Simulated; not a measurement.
# O8Mn2W2, PBE +U: a self-consistent calculation at fixed positions

Program: an electronic-structure code (development build), plane waves with its own PAW datasets. The cell matches entry 8103833 of the Crystallography Open Database, at 0.997 times its volume per atom.

## Input

Lengths are in Å, energies in eV and positions fractional. Keys for the starting density, mixing and convergence are left out.

```yaml
crystal:
  lattice:
    - [4.81527741, 0.0, 0.0]
    - [0.0, 5.7543564, 0.0]
    - [0.07625521, 0.0, 4.96454102]
  atoms:
    - { symbol: O, position: [0.2528, 0.3776, 0.108] }
    - { symbol: O, position: [0.7472, 0.3776, 0.392] }
    - { symbol: O, position: [0.7472, 0.6224, 0.892] }
    - { symbol: O, position: [0.2528, 0.6224, 0.608] }
    - { symbol: O, position: [0.21, 0.0987, 0.5568] }
    - { symbol: O, position: [0.79, 0.0987, 0.9432] }
    - { symbol: O, position: [0.79, 0.9013, 0.4432] }
    - { symbol: O, position: [0.21, 0.9013, 0.0568] }
    - { symbol: Mn, position: [0.5, 0.6804, 0.25], spin: 4.5 }
    - { symbol: Mn, position: [0.5, 0.3196, 0.75], spin: -4.5 }
    - { symbol: W, position: [0.0, 0.1815, 0.25], spin: 1.0 }
    - { symbol: W, position: [0.0, 0.8185, 0.75], spin: -1.0 }
kpoints:
  mp_grid: { grid: [4, 3, 4], shift: [0.5, 0.5, 0.5] }
magnetization:
  spin_polarized: true
scf:
  occupations: { method: fermi_dirac }
hamiltonian:
  pseudopotentials: { kind: paw }
  xc: pbe
  hubbard:
    projectors: all-electron-ortho-atomic
    sites:
      - { species: Mn, l: d, u_eff: 1.15 }
      - { species: W, l: d, u_eff: 1.88 }
basis:
  ecutwfc: 420
```

## Result

- Free energy: -33105.6562 eV per cell, -2758.8047 eV per atom (its zero depends on the PAW datasets)
- Energy extrapolated to zero smearing: -33105.6562 eV per cell
- Valence electrons: 106
- k-points at the start of the run: 16
- Spin: collinear
- Total spin moment of the cell: about 0.0 μB

Electrons near each atom are the smooth valence density's integral over a sphere (radii in Å: O 0.95, Mn 1.40, W 1.40). The spheres may overlap, only waves up to 11 Å⁻¹ are summed, and the values aren't ionic charges. The spin moments are the program's own, from other spheres that don't overlap.

| Atom | Electrons | Spin moment, μB |
|---|---|---|
| O 1 | 5.80 | 0.00 |
| O 2 | 5.80 | 0.00 |
| O 3 | 5.80 | 0.00 |
| O 4 | 5.80 | 0.00 |
| O 5 | 5.81 | -0.01 |
| O 6 | 5.81 | -0.01 |
| O 7 | 5.81 | 0.01 |
| O 8 | 5.81 | 0.01 |
| Mn 9 | 14.12 | 4.09 |
| Mn 10 | 14.12 | -4.09 |
| W 11 | 13.64 | -0.02 |
| W 12 | 13.64 | 0.02 |

Long-wave Fourier components of the smooth valence density, as its integral over the cell times exp(-iG·r), in electrons:

| h k l | d, Å | Re | Im |
|---|---|---|---|
| 0 1 0 | 5.754 | 0.33 | 0.00 |
| 1 0 0 | 4.815 | 0.44 | 0.00 |
| 0 1 1 | 3.759 | 0.25 | 0.00 |
| 0 1 -1 | 3.759 | -0.25 | 0.00 |
| 1 1 0 | 3.693 | 21.1 | 0.00 |
| 1 -1 0 | 3.693 | 21.1 | 0.00 |
| 1 1 1 | 2.980 | -30.6 | 0.00 |
| 1 -1 1 | 2.980 | 30.6 | 0.00 |
| 1 1 -1 | 2.946 | 29.8 | 0.00 |
| 1 -1 -1 | 2.946 | -29.8 | 0.00 |
| 0 2 0 | 2.877 | -15.6 | 0.00 |
| 0 2 1 | 2.489 | -7.73 | 0.00 |
| 0 2 -1 | 2.489 | 7.73 | 0.00 |
| 0 0 2 | 2.482 | -14.5 | 0.00 |

This state isn't known to be the ground state.
